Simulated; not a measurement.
# O2NaNi, a composed functional: a self-consistent calculation at fixed positions

Program: an electronic-structure code (development build), plane waves with its own PAW datasets. The cell is a crystal's, with a point defect. It was generated, and needn't be a real material.

## Input

Lengths are in Å, energies in eV and positions fractional. Keys for the starting density, mixing and convergence are left out.

```yaml
crystal:
  lattice:
    - [0.004829, 2.84416, -0.012296]
    - [2.662566, -1.417581, -0.001354]
    - [-0.690181, 1.443397, -5.213224]
  atoms:
    - { symbol: O, position: [0.241557, 0.726198, 0.199267] }
    - { symbol: O, position: [0.719413, 0.283471, 0.800883] }
    - { symbol: Na, position: [0.980537, 0.988758, 0.01472] }
    - { symbol: Ni, position: [0.459471, 0.514572, 0.491506] }
kpoints:
  mp_grid: { grid: [7, 7, 4], shift: [0.5, 0.5, 0.5] }
magnetization:
  spin_polarized: false
scf:
  occupations: { method: fermi_dirac }
  lower_state_search: "off"
hamiltonian:
  pseudopotentials: { kind: paw }
  xc: { exchange: r2scan, correlation: pbe }
basis:
  ecutwfc: 500
```

## Result

- Free energy: -8465.8650 eV per cell, -2116.4663 eV per atom (its zero depends on the PAW datasets)
- Energy extrapolated to zero smearing: -8465.7958 eV per cell
- Valence electrons: 39
- k-points at the start of the run: 98
- Spin: not polarised

Electrons near each atom are the smooth valence density's integral over a sphere (radii in Å: O 0.95, Na 1.40, Ni 1.38). The spheres may overlap, only waves up to 11 Å⁻¹ are summed, and the values aren't ionic charges.

| Atom | Electrons |
|---|---|
| O 1 | 5.58 |
| O 2 | 5.51 |
| Na 3 | 9.84 |
| Ni 4 | 17.01 |

Long-wave Fourier components of the smooth valence density, as its integral over the cell times exp(-iG·r), in electrons:

| h k l | d, Å | Re | Im |
|---|---|---|---|
| 0 0 1 | 5.209 | -4.61 | -1.59 |
| 0 1 0 | 2.643 | -7.67 | 1.66 |
| 0 0 2 | 2.604 | 12.1 | 0.19 |
| 0 1 -1 | 2.490 | 10.5 | -0.54 |
| 1 0 0 | 2.470 | -6.20 | -2.40 |
| 1 -1 1 | 2.470 | -5.60 | -5.03 |
| 1 0 1 | 2.410 | 10.3 | 2.93 |
| 1 -1 0 | 2.394 | 10.1 | 3.28 |
| 0 1 1 | 2.243 | 23.2 | -0.74 |
| 1 -1 2 | 2.098 | 21.1 | 4.96 |
| 1 0 -1 | 2.088 | 21.8 | 4.06 |
| 0 1 -2 | 1.988 | -7.75 | 3.48 |
| 1 0 2 | 1.984 | -7.61 | -4.40 |
| 1 -1 -1 | 1.966 | -7.79 | -2.73 |

This state isn't known to be the ground state.
